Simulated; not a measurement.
# Sr2Se2O9TaNa, PBE: a self-consistent calculation at fixed positions

Program: an electronic-structure code (development build), plane waves with its own PAW datasets. The cell is a stack of two films. It was generated, and needn't be a real material.

## Input

Lengths are in Å, energies in eV and positions fractional. Keys for the starting density, mixing and convergence are left out.

```yaml
crystal:
  lattice:
    - [4.307087, 0.000645, -0.014619]
    - [-0.000849, -5.676741, 0.00874]
    - [-0.034703, -0.015768, 10.202646]
  atoms:
    - { symbol: Sr, position: [0.023676, 0.565459, 0.116603] }
    - { symbol: Sr, position: [0.107365, 0.081854, 0.521628] }
    - { symbol: Se, position: [0.598771, 0.595203, 0.435971] }
    - { symbol: Se, position: [0.582901, 0.073195, 0.242727] }
    - { symbol: O, position: [0.247046, 0.599828, 0.393102] }
    - { symbol: O, position: [0.983447, 0.080296, 0.253186] }
    - { symbol: O, position: [0.621076, 0.814865, 0.54805] }
    - { symbol: O, position: [0.58879, 0.310551, 0.10688] }
    - { symbol: O, position: [0.523113, 0.865957, 0.110967] }
    - { symbol: O, position: [0.584426, 0.35258, 0.556237] }
    - { symbol: Ta, position: [0.288638, 0.596719, 0.761148] }
    - { symbol: Na, position: [0.75667, 0.135713, 0.75526] }
    - { symbol: O, position: [0.254451, 0.364952, 0.877512] }
    - { symbol: O, position: [0.776007, 0.59862, 0.759446] }
    - { symbol: O, position: [0.247409, 0.867208, 0.875863] }
kpoints:
  mp_grid: { grid: [4, 3, 2], shift: [0.5, 0.0, 0.5] }
magnetization:
  spin_polarized: false
scf:
  occupations: { method: cold, width: 0.067 }
  lower_state_search: "off"
hamiltonian:
  pseudopotentials: { kind: paw }
  xc: pbe
basis:
  ecutwfc: 420
```

## Result

- Free energy: -34553.4785 eV per cell, -2303.5652 eV per atom (its zero depends on the PAW datasets)
- Energy extrapolated to zero smearing: -34553.4785 eV per cell
- Valence electrons: 128
- k-points at the start of the run: 12
- Spin: not polarised

Electrons near each atom are the smooth valence density's integral over a sphere (radii in Å: Sr 1.40, Se 1.40, O 0.95, Ta 1.40, Na 1.40). The spheres may overlap, only waves up to 11 Å⁻¹ are summed, and the values aren't ionic charges.

| Atom | Electrons |
|---|---|
| Sr 1 | 7.97 |
| Sr 2 | 8.00 |
| Se 3 | 17.00 |
| Se 4 | 15.94 |
| O 5 | 5.88 |
| O 6 | 5.69 |
| O 7 | 5.76 |
| O 8 | 5.56 |
| O 9 | 5.58 |
| O 10 | 5.66 |
| Ta 11 | 11.73 |
| Na 12 | 8.20 |
| O 13 | 5.69 |
| O 14 | 5.62 |
| O 15 | 5.53 |

Long-wave Fourier components of the smooth valence density, as its integral over the cell times exp(-iG·r), in electrons:

| h k l | d, Å | Re | Im |
|---|---|---|---|
| 0 0 1 | 10.202 | -12.1 | -4.60 |
| 0 1 0 | 5.677 | -6.14 | 4.21 |
| 0 0 2 | 5.101 | -12.4 | 1.22 |
| 0 1 1 | 4.967 | 0.10 | -18.6 |
| 0 1 -1 | 4.954 | 9.48 | 7.97 |
| 1 0 0 | 4.307 | -23.8 | 7.60 |
| 1 0 -1 | 3.978 | -0.58 | -18.3 |
| 1 0 1 | 3.958 | 17.7 | -1.40 |
| 0 1 2 | 3.800 | -21.2 | -0.89 |
| 0 1 -2 | 3.788 | -5.02 | 18.2 |
| 1 -1 0 | 3.432 | -5.48 | 10.7 |
| 1 1 0 | 3.431 | 10.0 | 4.32 |
| 0 0 3 | 3.401 | -30.9 | -13.6 |
| 1 0 -2 | 3.302 | -18.9 | -6.90 |

This state isn't known to be the ground state.
